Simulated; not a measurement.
# YCl6LiCs2, a composed functional: a self-consistent calculation at fixed positions

Program: an electronic-structure code (development build), plane waves with its own PAW datasets. The cell matches entry 4344486 of the Crystallography Open Database, at 1.004 times its volume per atom.

## Input

Lengths are in Å, energies in eV and positions fractional. Keys for the starting density, mixing and convergence are left out.

```yaml
crystal:
  lattice:
    - [0.0, 5.249432, 5.249432]
    - [5.249432, 0.0, 5.249432]
    - [5.249432, 5.249432, 0.0]
  atoms:
    - { symbol: "Y", position: [0.0, 0.0, 0.0] }
    - { symbol: Cl, position: [0.74954, 0.25046, 0.25046] }
    - { symbol: Cl, position: [0.25046, 0.74954, 0.25046] }
    - { symbol: Cl, position: [0.25046, 0.74954, 0.74954] }
    - { symbol: Cl, position: [0.74954, 0.25046, 0.74954] }
    - { symbol: Cl, position: [0.25046, 0.25046, 0.74954] }
    - { symbol: Cl, position: [0.74954, 0.74954, 0.25046] }
    - { symbol: Li, position: [0.5, 0.5, 0.5] }
    - { symbol: Cs, position: [0.25, 0.25, 0.25] }
    - { symbol: Cs, position: [0.75, 0.75, 0.75] }
kpoints:
  mp_grid: { grid: [3, 3, 3], shift: [0.0, 0.0, 0.0] }
magnetization:
  spin_polarized: false
scf:
  occupations: { method: cold, width: 0.0888 }
  lower_state_search: "off"
hamiltonian:
  pseudopotentials: { kind: paw }
  xc: { exchange: { pbe: 0.19, rpbe: 0.81 }, correlation: pbe }
basis:
  ecutwfc: 420
```

## Result

- Free energy: -21933.0764 eV per cell, -2193.3076 eV per atom (its zero depends on the PAW datasets)
- Energy extrapolated to zero smearing: -21933.0764 eV per cell
- Valence electrons: 74
- k-points at the start of the run: 4
- Spin: not polarised

Electrons near each atom are the smooth valence density's integral over a sphere (radii in Å: Y 1.40, Cl 1.28, Li 1.40, Cs 1.40). The spheres may overlap, only waves up to 11 Å⁻¹ are summed, and the values aren't ionic charges.

| Atom | Electrons |
|---|---|
| Y 1 | 8.83 |
| Cl 2 | 6.27 |
| Cl 3 | 6.27 |
| Cl 4 | 6.27 |
| Cl 5 | 6.27 |
| Cl 6 | 6.27 |
| Cl 7 | 6.27 |
| Li 8 | 2.50 |
| Cs 9 | 6.70 |
| Cs 10 | 6.70 |

Long-wave Fourier components of the smooth valence density, as its integral over the cell times exp(-iG·r), in electrons:

| h k l | d, Å | Re | Im |
|---|---|---|---|
| 0 1 0 | 6.061 | 6.11 | 0.00 |
| 1 0 0 | 6.061 | 6.11 | 0.00 |
| 1 1 1 | 6.061 | 6.11 | 0.00 |
| 0 0 1 | 6.061 | 6.11 | 0.00 |
| 0 1 1 | 5.249 | 9.72 | 0.00 |
| 1 0 1 | 5.249 | 9.72 | 0.00 |
| 1 1 0 | 5.249 | 9.72 | 0.00 |
| 1 1 2 | 3.712 | 7.75 | 0.00 |
| 1 2 1 | 3.712 | 7.75 | 0.00 |
| 1 -1 0 | 3.712 | 7.75 | 0.00 |
| 2 1 1 | 3.712 | 7.75 | 0.00 |
| 0 1 -1 | 3.712 | 7.75 | 0.00 |
| 1 0 -1 | 3.712 | 7.75 | 0.00 |
| 2 2 1 | 3.166 | 3.70 | 0.00 |

This state isn't known to be the ground state.
